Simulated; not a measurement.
# SmCo5Ru2TbSi2, PBE: a self-consistent calculation at fixed positions

Program: an electronic-structure code (development build), plane waves with its own PAW datasets. The cell is a stack of two films. It was generated, and needn't be a real material.

## Input

Lengths are in Å, energies in eV and positions fractional. Keys for the starting density, mixing and convergence are left out.

```yaml
crystal:
  lattice:
    - [4.57021, -0.0453, 0.014433]
    - [0.040166, -4.187541, -0.006556]
    - [0.030071, 0.015405, 9.734484]
  atoms:
    - { symbol: Sm, position: [0.074566, 0.050988, 0.086945] }
    - { symbol: Co, position: [0.58507, 0.048026, 0.238363] }
    - { symbol: Co, position: [0.077684, 0.043745, 0.398599] }
    - { symbol: Co, position: [0.843349, 0.545401, 0.326504] }
    - { symbol: Co, position: [0.594217, 0.536132, 0.078336] }
    - { symbol: Co, position: [0.326617, 0.560446, 0.326867] }
    - { symbol: Ru, position: [0.269182, 0.763689, 0.821156] }
    - { symbol: Ru, position: [0.765026, 0.264738, 0.824333] }
    - { symbol: Tb, position: [0.767661, 0.746981, 0.593014] }
    - { symbol: Si, position: [0.273793, 0.255114, 0.718236] }
    - { symbol: Si, position: [0.778335, 0.75472, 0.933484] }
kpoints:
  mp_grid: { grid: [4, 4, 2], shift: [0.5, 0.0, 0.0] }
magnetization:
  spin_polarized: false
scf:
  occupations: { method: fermi_dirac }
  lower_state_search: "off"
hamiltonian:
  pseudopotentials: { kind: paw }
  xc: pbe
basis:
  ecutwfc: 420
```

## Result

- Free energy: -56837.2519 eV per cell, -5167.0229 eV per atom (its zero depends on the PAW datasets)
- Energy extrapolated to zero smearing: -56836.2918 eV per cell
- Valence electrons: 160
- k-points at the start of the run: 16
- Spin: not polarised

Electrons near each atom are the smooth valence density's integral over a sphere (radii in Å: Sm 1.40, Co 1.39, Ru 1.40, Tb 1.40, Si 1.40). The spheres may overlap, only waves up to 11 Å⁻¹ are summed, and the values aren't ionic charges.

| Atom | Electrons |
|---|---|
| Sm 1 | 13.94 |
| Co 2 | 16.65 |
| Co 3 | 16.55 |
| Co 4 | 16.84 |
| Co 5 | 16.97 |
| Co 6 | 16.72 |
| Ru 7 | 15.33 |
| Ru 8 | 15.35 |
| Tb 9 | 16.87 |
| Si 10 | 3.69 |
| Si 11 | 4.79 |

Long-wave Fourier components of the smooth valence density, as its integral over the cell times exp(-iG·r), in electrons:

| h k l | d, Å | Re | Im |
|---|---|---|---|
| 0 0 1 | 9.734 | 1.00 | -28.8 |
| 0 0 2 | 4.867 | -24.2 | 21.0 |
| 1 0 0 | 4.569 | 1.41 | 17.6 |
| 0 1 0 | 4.187 | -3.24 | 15.3 |
| 1 0 1 | 4.146 | -17.4 | 4.38 |
| 1 0 -1 | 4.126 | -12.0 | -4.59 |
| 0 1 -1 | 3.851 | 4.41 | -14.1 |
| 0 1 1 | 3.842 | -5.92 | -8.04 |
| 1 0 2 | 3.342 | 32.5 | 15.8 |
| 1 0 -2 | 3.321 | -6.60 | -12.7 |
| 0 0 3 | 3.245 | 11.3 | -10.6 |
| 0 1 -2 | 3.179 | -3.48 | 11.7 |
| 0 1 2 | 3.169 | 8.08 | -2.20 |
| 1 1 0 | 3.118 | 21.0 | -17.3 |

This state isn't known to be the ground state.
